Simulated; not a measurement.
# Zn3Cu, HSE06: a self-consistent calculation at fixed positions

Program: an electronic-structure code (development build), plane waves with its own PAW datasets. The cell is a known structure type with other elements put in, at an estimated volume. It was generated, and needn't be a real material.

## Input

Lengths are in Å, energies in eV and positions fractional. Keys for the starting density, mixing and convergence are left out.

```yaml
crystal:
  lattice:
    - [3.919046, 0.0, 0.0]
    - [0.0, 3.919046, 0.0]
    - [0.0, 0.0, 3.919046]
  atoms:
    - { symbol: Zn, position: [0.0, 0.5, 0.5], spin: 0.0 }
    - { symbol: Zn, position: [0.5, 0.0, 0.5], spin: 0.0 }
    - { symbol: Zn, position: [0.5, 0.5, 0.0], spin: 0.0 }
    - { symbol: Cu, position: [0.0, 0.0, 0.0], spin: 1.0 }
kpoints:
  mp_grid: { grid: [3, 3, 3], shift: [0, 0, 0] }
magnetization:
  spin_polarized: true
scf:
  occupations: { method: fermi_dirac }
hamiltonian:
  pseudopotentials: { kind: paw }
  xc: hse06
basis:
  ecutwfc: 420
```

## Result

The hybrid ran on the mesh above. Its free energy and density were then corrected to a 5×5×5 mesh, by adding the change that a PBE run showed between the two meshes.

- Free energy: -16581.1075 eV per cell, -4145.2769 eV per atom (its zero depends on the PAW datasets)
- Valence electrons: 55
- k-points at the start of the run: 4
- Spin: collinear, with every site's spin moment under 0.01 μB

Electrons near each atom are the smooth valence density's integral over a sphere (radii in Å: Zn 1.40, Cu 1.40). The spheres may overlap, only waves up to 11 Å⁻¹ are summed, and the values aren't ionic charges.

| Atom | Electrons |
|---|---|
| Zn 1 | 11.21 |
| Zn 2 | 11.21 |
| Zn 3 | 11.21 |
| Cu 4 | 18.42 |

Long-wave Fourier components of the smooth valence density, as the integral over the cell of the density times exp(-iG·r), in electrons:

| h k l | d, Å | Re | Im |
|---|---|---|---|
| 0 0 1 | 3.919 | 6.57 | 0.00 |
| 0 1 0 | 3.919 | 6.57 | 0.00 |
| 1 0 0 | 3.919 | 6.57 | 0.00 |
| 0 1 1 | 2.771 | 6.00 | 0.00 |
| 0 1 -1 | 2.771 | 6.00 | 0.00 |
| 1 0 1 | 2.771 | 6.00 | 0.00 |
| 1 0 -1 | 2.771 | 6.00 | 0.00 |
| 1 1 0 | 2.771 | 6.00 | 0.00 |
| 1 -1 0 | 2.771 | 6.00 | 0.00 |
| 1 1 1 | 2.263 | 33.6 | 0.00 |
| 1 1 -1 | 2.263 | 33.6 | 0.00 |
| 1 -1 1 | 2.263 | 33.6 | 0.00 |
| 1 -1 -1 | 2.263 | 33.6 | 0.00 |
| 0 0 2 | 1.960 | 30.1 | 0.00 |

This state isn't known to be the ground state.
